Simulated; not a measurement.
# H8Na2Ga2, r2SCAN: a self-consistent calculation at fixed positions

Program: an electronic-structure code (development build), plane waves with its own PAW datasets. The cell is disordered. It was generated, and needn't be a real material.

## Input

Lengths are in Å, energies in eV and positions fractional. Keys for the starting density, mixing and convergence are left out.

```yaml
crystal:
  lattice:
    - [6.709413, -0.508179, -0.66591]
    - [0.148661, 5.780755, 0.444765]
    - [-1.005659, 0.6565, 4.51848]
  atoms:
    - { symbol: H, position: [0.454904, 0.801653, 0.277482] }
    - { symbol: H, position: [0.142082, 0.197793, 0.292038] }
    - { symbol: H, position: [0.596525, 0.479333, 0.714994] }
    - { symbol: H, position: [0.784504, 0.620565, 0.532872] }
    - { symbol: H, position: [0.169097, 0.47904, 0.283679] }
    - { symbol: H, position: [0.634426, 0.951459, 0.589978] }
    - { symbol: H, position: [0.65945, 0.22893, 0.9214] }
    - { symbol: H, position: [0.206362, 0.898026, 0.138685] }
    - { symbol: Na, position: [0.967522, 0.210378, 0.707987] }
    - { symbol: Na, position: [0.292042, 0.72955, 0.720774] }
    - { symbol: Ga, position: [0.472478, 0.294479, 0.311263] }
    - { symbol: Ga, position: [0.801907, 0.715906, 0.047222] }
kpoints:
  mp_grid: { grid: [3, 3, 4], shift: [0.0, 0.5, 0.0] }
magnetization:
  spin_polarized: false
scf:
  occupations: { method: fermi_dirac }
  lower_state_search: "off"
hamiltonian:
  pseudopotentials: { kind: paw }
  xc: r2scan
basis:
  ecutwfc: 500
```

## Result

- Free energy: -10676.1916 eV per cell, -889.6826 eV per atom (its zero depends on the PAW datasets)
- Energy extrapolated to zero smearing: -10676.1446 eV per cell
- Valence electrons: 52
- k-points at the start of the run: 19
- Spin: not polarised

Electrons near each atom are the smooth valence density's integral over a sphere (radii in Å: H 0.66, Na 1.40, Ga 1.40). The spheres may overlap, only waves up to 11 Å⁻¹ are summed, and the values aren't ionic charges.

| Atom | Electrons |
|---|---|
| H 1 | 0.49 |
| H 2 | 0.53 |
| H 3 | 0.50 |
| H 4 | 0.54 |
| H 5 | 0.52 |
| H 6 | 0.53 |
| H 7 | 0.50 |
| H 8 | 0.50 |
| Na 9 | 8.16 |
| Na 10 | 8.16 |
| Ga 11 | 11.58 |
| Ga 12 | 11.54 |

Long-wave Fourier components of the smooth valence density, as the integral over the cell of the density times exp(-iG·r), in electrons:

| h k l | d, Å | Re | Im |
|---|---|---|---|
| 1 0 0 | 6.407 | -3.26 | 3.17 |
| 0 1 0 | 5.672 | -4.78 | 0.75 |
| 0 0 1 | 4.340 | 1.85 | 0.19 |
| 1 0 -1 | 4.271 | 2.44 | -2.22 |
| 1 1 0 | 4.269 | 0.90 | 2.70 |
| 1 -1 0 | 4.226 | 6.67 | -4.50 |
| 0 1 1 | 3.840 | -6.49 | 16.0 |
| 1 -1 -1 | 3.776 | 24.7 | 7.61 |
| 2 0 0 | 3.204 | 0.46 | 12.0 |
| 1 0 1 | 3.161 | 8.03 | 20.0 |
| 0 1 -1 | 3.154 | 4.92 | 8.32 |
| 1 1 -1 | 3.136 | -23.6 | -12.2 |
| 2 0 -1 | 3.082 | -9.24 | 8.08 |
| 1 1 1 | 2.958 | 5.33 | 11.4 |

This state isn't known to be the ground state.
